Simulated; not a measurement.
# B8Ge4Ca2, r2SCAN: a self-consistent calculation at fixed positions

Program: an electronic-structure code (development build), plane waves with its own PAW datasets. The cell is a known structure type with other elements put in, at an estimated volume, with no exact symmetry. It was generated, and needn't be a real material.

## Input

Lengths are in Å, energies in eV and positions fractional. Keys for the starting density, mixing and convergence are left out.

```yaml
crystal:
  lattice:
    - [5.5176897, -0.02211568, -0.01767177]
    - [-0.01497785, 3.7491775, 0.00779907]
    - [-1.40225953, 0.01987125, 6.86494121]
  atoms:
    - { symbol: B, position: [0.642242, 0.244846, 0.083685] }
    - { symbol: B, position: [0.345244, 0.72818, 0.917398] }
    - { symbol: B, position: [0.132111, 0.264542, 0.048053] }
    - { symbol: B, position: [0.879641, 0.737778, 0.93291] }
    - { symbol: Ge, position: [0.334072, 0.237921, 0.907494] }
    - { symbol: Ge, position: [0.646577, 0.72605, 0.115153] }
    - { symbol: Ca, position: [0.753692, 0.235462, 0.42794] }
    - { symbol: Ca, position: [0.266581, 0.754773, 0.569344] }
    - { symbol: B, position: [0.558091, 0.258625, 0.702253] }
    - { symbol: B, position: [0.471429, 0.751577, 0.309047] }
    - { symbol: B, position: [0.040557, 0.218413, 0.697599] }
    - { symbol: B, position: [0.953383, 0.743477, 0.295131] }
    - { symbol: Ge, position: [0.844648, 0.261196, 0.868398] }
    - { symbol: Ge, position: [0.157142, 0.719457, 0.119528] }
kpoints:
  mp_grid: { grid: [4, 5, 3], shift: [0.5, 0.0, 0.0] }
magnetization:
  spin_polarized: false
scf:
  occupations: { method: fermi_dirac, width: 0.0279 }
  lower_state_search: "off"
hamiltonian:
  pseudopotentials: { kind: paw }
  xc: r2scan
basis:
  ecutwfc: 500
```

## Result

- Free energy: -22072.3790 eV per cell, -1576.5985 eV per atom (its zero depends on the PAW datasets)
- Energy extrapolated to zero smearing: -22072.3744 eV per cell
- Valence electrons: 100
- k-points at the start of the run: 30
- Spin: not polarised

Electrons near each atom are the smooth valence density's integral over a sphere (radii in Å: B 1.15, Ge 1.40, Ca 1.40). The spheres may overlap, only waves up to 11 Å⁻¹ are summed, and the values aren't ionic charges.

| Atom | Electrons |
|---|---|
| B 1 | 3.58 |
| B 2 | 3.65 |
| B 3 | 4.14 |
| B 4 | 3.56 |
| Ge 5 | 15.27 |
| Ge 6 | 15.04 |
| Ca 7 | 9.11 |
| Ca 8 | 9.01 |
| B 9 | 3.06 |
| B 10 | 3.12 |
| B 11 | 3.23 |
| B 12 | 3.21 |
| Ge 13 | 15.17 |
| Ge 14 | 15.06 |

Long-wave Fourier components of the smooth valence density, as its integral over the cell times exp(-iG·r), in electrons:

| h k l | d, Å | Re | Im |
|---|---|---|---|
| 0 0 1 | 6.860 | 28.6 | -0.62 |
| 1 0 0 | 5.402 | -0.13 | -0.60 |
| 1 0 -1 | 4.738 | -5.01 | -4.23 |
| 1 0 1 | 3.878 | 4.74 | -0.53 |
| 0 1 0 | 3.749 | -3.11 | -0.24 |
| 0 0 2 | 3.430 | 12.3 | -0.33 |
| 0 1 1 | 3.296 | 21.1 | 1.45 |
| 0 1 -1 | 3.284 | -28.2 | -2.96 |
| 1 0 -2 | 3.206 | 6.75 | -6.55 |
| 1 -1 0 | 3.090 | -12.6 | 1.42 |
| 1 1 0 | 3.070 | 11.0 | -2.18 |
| 1 -1 -1 | 2.953 | 10.7 | -0.47 |
| 1 1 -1 | 2.927 | -15.1 | -1.12 |
| 2 0 -1 | 2.708 | 18.9 | -0.57 |

This state isn't known to be the ground state.
